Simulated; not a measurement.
# Ir2Ba2O6, PBEsol: a self-consistent calculation at fixed positions

Program: an electronic-structure code (development build), plane waves with its own PAW datasets. The cell is strained, with displaced atoms. It was generated, and needn't be a real material.

## Input

Lengths are in Å, energies in eV and positions fractional. Keys for the starting density, mixing and convergence are left out.

```yaml
crystal:
  lattice:
    - [8.290073, 0.006281, 0.037951]
    - [0.00314, 4.082141, 0.032373]
    - [0.018976, 0.032373, 4.125326]
  atoms:
    - { symbol: Ir, position: [0.976447, 0.950809, 0.870097] }
    - { symbol: Ir, position: [0.513961, 0.030392, 0.018637] }
    - { symbol: Ba, position: [0.252894, 0.477052, 0.513058] }
    - { symbol: Ba, position: [0.727319, 0.583042, 0.488522] }
    - { symbol: O, position: [0.240187, 0.053309, 0.927302] }
    - { symbol: O, position: [0.739281, 0.075578, 0.10683] }
    - { symbol: O, position: [0.025121, 0.515445, 0.059771] }
    - { symbol: O, position: [0.512791, 0.518278, 0.015207] }
    - { symbol: O, position: [0.034031, 0.016719, 0.465045] }
    - { symbol: O, position: [0.497793, 0.981164, 0.544318] }
kpoints:
  mp_grid: { grid: [2, 5, 5], shift: [0.5, 0.0, 0.0] }
magnetization:
  spin_polarized: false
scf:
  occupations: { method: fermi_dirac, width: 0.1401 }
  lower_state_search: "off"
hamiltonian:
  pseudopotentials: { kind: paw }
  xc: pbesol
total_charge: -2
basis:
  ecutwfc: 420
```

## Result

- Free energy: -38659.9976 eV per cell, -3865.9998 eV per atom (its zero depends on the PAW datasets)
- Energy extrapolated to zero smearing: -38659.8610 eV per cell
- Valence electrons: 92
- k-points at the start of the run: 25
- Spin: not polarised

Electrons near each atom are the smooth valence density's integral over a sphere (radii in Å: Ir 1.40, Ba 1.40, O 0.95). The spheres may overlap, only waves up to 11 Å⁻¹ are summed, and the values aren't ionic charges.

| Atom | Electrons |
|---|---|
| Ir 1 | 16.59 |
| Ir 2 | 16.55 |
| Ba 3 | 7.55 |
| Ba 4 | 7.60 |
| O 5 | 5.62 |
| O 6 | 5.72 |
| O 7 | 5.61 |
| O 8 | 5.74 |
| O 9 | 5.80 |
| O 10 | 5.73 |

Long-wave Fourier components of the smooth valence density, as its integral over the cell times exp(-iG·r), in electrons:

| h k l | d, Å | Re | Im |
|---|---|---|---|
| 1 0 0 | 8.290 | -1.69 | 1.78 |
| 2 0 0 | 4.145 | 23.2 | -5.61 |
| 0 0 1 | 4.125 | 18.8 | 4.71 |
| 0 1 0 | 4.082 | 23.5 | 0.48 |
| 1 0 1 | 3.707 | 1.24 | 8.83 |
| 1 0 -1 | 3.679 | -7.49 | -4.04 |
| 1 1 0 | 3.664 | -2.70 | 6.43 |
| 1 -1 0 | 3.660 | 2.99 | -2.02 |
| 2 0 1 | 2.937 | 11.4 | 4.49 |
| 0 1 1 | 2.925 | 8.63 | 4.17 |
| 2 0 -1 | 2.910 | 18.3 | -4.96 |
| 2 1 0 | 2.910 | 14.5 | 5.42 |
| 2 -1 0 | 2.906 | 16.8 | -3.30 |
| 0 1 -1 | 2.879 | 14.2 | -10.2 |

This state isn't known to be the ground state.
